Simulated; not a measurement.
# Bi2YIO4, a composed functional: a self-consistent calculation at fixed positions

Program: an electronic-structure code (development build), plane waves with its own PAW datasets. The cell matches entry 1526549 of the Crystallography Open Database, at 1.011 times its volume per atom.

## Input

Lengths are in Å, energies in eV and positions fractional. Keys for the starting density, mixing and convergence are left out.

```yaml
crystal:
  lattice:
    - [3.912356, 0.0, 0.0]
    - [0.0, 3.912356, 0.0]
    - [0.0, 0.0, 9.587918]
  atoms:
    - { symbol: Bi, position: [0.5, 0.5, 0.7414] }
    - { symbol: Bi, position: [0.5, 0.5, 0.2586] }
    - { symbol: "Y", position: [0.0, 0.0, 0.0] }
    - { symbol: I, position: [0.0, 0.0, 0.5] }
    - { symbol: O, position: [0.5, 0.0, 0.858] }
    - { symbol: O, position: [0.0, 0.5, 0.858] }
    - { symbol: O, position: [0.5, 0.0, 0.142] }
    - { symbol: O, position: [0.0, 0.5, 0.142] }
kpoints:
  mp_grid: { grid: [4, 4, 1], shift: [0, 0, 0] }
magnetization:
  spin_polarized: false
scf:
  occupations: { method: fermi_dirac, width: 0.0161 }
hamiltonian:
  pseudopotentials: { kind: paw }
  xc:
    exchange: pbe
    correlation: pbe
    exx: { coeff: 0.369, omega: 0.288 }
basis:
  ecutwfc: 420
```

## Result

The hybrid ran on the mesh above. Its free energy and density were then corrected to a 5×5×2 mesh, by adding the change that a PBE run showed between the two meshes.

- Free energy: -38449.8865 eV per cell, -4806.2358 eV per atom (its zero depends on the PAW datasets)
- Valence electrons: 82
- k-points at the start of the run: 6
- Spin: not polarised

Electrons near each atom are the smooth valence density's integral over a sphere (radii in Å: Bi 1.40, Y 1.40, I 1.40, O 0.95). The spheres may overlap, only waves up to 11 Å⁻¹ are summed, and the values aren't ionic charges.

| Atom | Electrons |
|---|---|
| Bi 1 | 12.65 |
| Bi 2 | 12.65 |
| Y 3 | 8.83 |
| I 4 | 15.15 |
| O 5 | 5.74 |
| O 6 | 5.74 |
| O 7 | 5.74 |
| O 8 | 5.74 |

Long-wave Fourier components of the smooth valence density, as the integral over the cell of the density times exp(-iG·r), in electrons:

| h k l | d, Å | Re | Im |
|---|---|---|---|
| 0 0 1 | 9.588 | 7.21 | 0.00 |
| 0 0 2 | 4.794 | -5.35 | 0.00 |
| 0 1 0 | 3.912 | -0.52 | 0.00 |
| 1 0 0 | 3.912 | -0.52 | 0.00 |
| 0 1 1 | 3.622 | -4.24 | 0.00 |
| 0 1 -1 | 3.622 | -4.24 | 0.00 |
| 1 0 1 | 3.622 | -4.24 | 0.00 |
| 1 0 -1 | 3.622 | -4.24 | 0.00 |
| 0 0 3 | 3.196 | -19.3 | 0.00 |
| 0 1 2 | 3.031 | 31.3 | 0.00 |
| 0 1 -2 | 3.031 | 31.3 | 0.00 |
| 1 0 2 | 3.031 | 31.3 | 0.00 |
| 1 0 -2 | 3.031 | 31.3 | 0.00 |
| 1 1 0 | 2.767 | 11.2 | 0.00 |

This state isn't known to be the ground state.
